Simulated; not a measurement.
# Ag3Pr3As3, PBE: a self-consistent calculation at fixed positions

Program: an electronic-structure code (development build), plane waves with its own PAW datasets. The cell is a known structure type with other elements put in, then strained and with its atoms displaced. It was generated, and needn't be a real material.

## Input

Lengths are in Å, energies in eV and positions fractional. Keys for the starting density, mixing and convergence are left out.

```yaml
crystal:
  lattice:
    - [7.47067, -0.004089, -0.031265]
    - [-3.738876, 6.445842, -0.082634]
    - [-0.018532, -0.067256, 4.465936]
  atoms:
    - { symbol: Ag, position: [0.246003, 0.996538, 0.00453] }
    - { symbol: Ag, position: [0.744497, 0.740493, 0.005379] }
    - { symbol: Ag, position: [0.998628, 0.241831, 0.002269] }
    - { symbol: Pr, position: [0.582494, 0.007615, 0.517405] }
    - { symbol: Pr, position: [0.421125, 0.434704, 0.476593] }
    - { symbol: Pr, position: [0.007269, 0.585361, 0.50467] }
    - { symbol: As, position: [0.346876, 0.66299, 0.011455] }
    - { symbol: As, position: [0.678743, 0.342623, 0.017233] }
    - { symbol: As, position: [0.007609, 0.00628, 0.531163] }
kpoints:
  mp_grid: { grid: [3, 3, 4], shift: [0.0, 0.5, 0.5] }
magnetization:
  spin_polarized: false
scf:
  occupations: { method: fermi_dirac }
  lower_state_search: "off"
hamiltonian:
  pseudopotentials: { kind: paw }
  xc: pbe
basis:
  ecutwfc: 420
```

## Result

- Free energy: -58148.3727 eV per cell, -6460.9303 eV per atom (its zero depends on the PAW datasets)
- Energy extrapolated to zero smearing: -58147.5947 eV per cell
- Valence electrons: 141
- k-points at the start of the run: 18
- Spin: not polarised

Electrons near each atom are the smooth valence density's integral over a sphere (radii in Å: Ag 1.40, Pr 1.40, As 1.40). The spheres may overlap, only waves up to 11 Å⁻¹ are summed, and the values aren't ionic charges.

| Atom | Electrons |
|---|---|
| Ag 1 | 18.01 |
| Ag 2 | 18.05 |
| Ag 3 | 18.03 |
| Pr 4 | 10.41 |
| Pr 5 | 10.43 |
| Pr 6 | 10.41 |
| As 7 | 14.10 |
| As 8 | 14.07 |
| As 9 | 13.97 |

Long-wave Fourier components of the smooth valence density, as its integral over the cell times exp(-iG·r), in electrons:

| h k l | d, Å | Re | Im |
|---|---|---|---|
| 1 -1 0 | 6.466 | 10.9 | 0.94 |
| 1 0 0 | 6.459 | 9.09 | 0.32 |
| 0 1 0 | 6.442 | 7.93 | 0.77 |
| 0 0 1 | 4.464 | 33.9 | -1.12 |
| 2 -1 0 | 3.735 | 11.4 | 11.3 |
| 1 -2 0 | 3.725 | 8.59 | -16.6 |
| 0 1 -1 | 3.722 | -2.98 | -4.07 |
| 1 1 0 | 3.721 | 13.7 | -19.8 |
| 1 0 -1 | 3.712 | -2.73 | -1.77 |
| 1 -1 1 | 3.688 | -1.58 | 0.67 |
| 1 -1 -1 | 3.660 | -0.28 | -0.80 |
| 1 0 1 | 3.635 | -3.28 | 5.12 |
| 0 1 1 | 3.618 | -3.91 | 4.92 |
| 2 -2 0 | 3.233 | -1.69 | 2.97 |

This state isn't known to be the ground state.
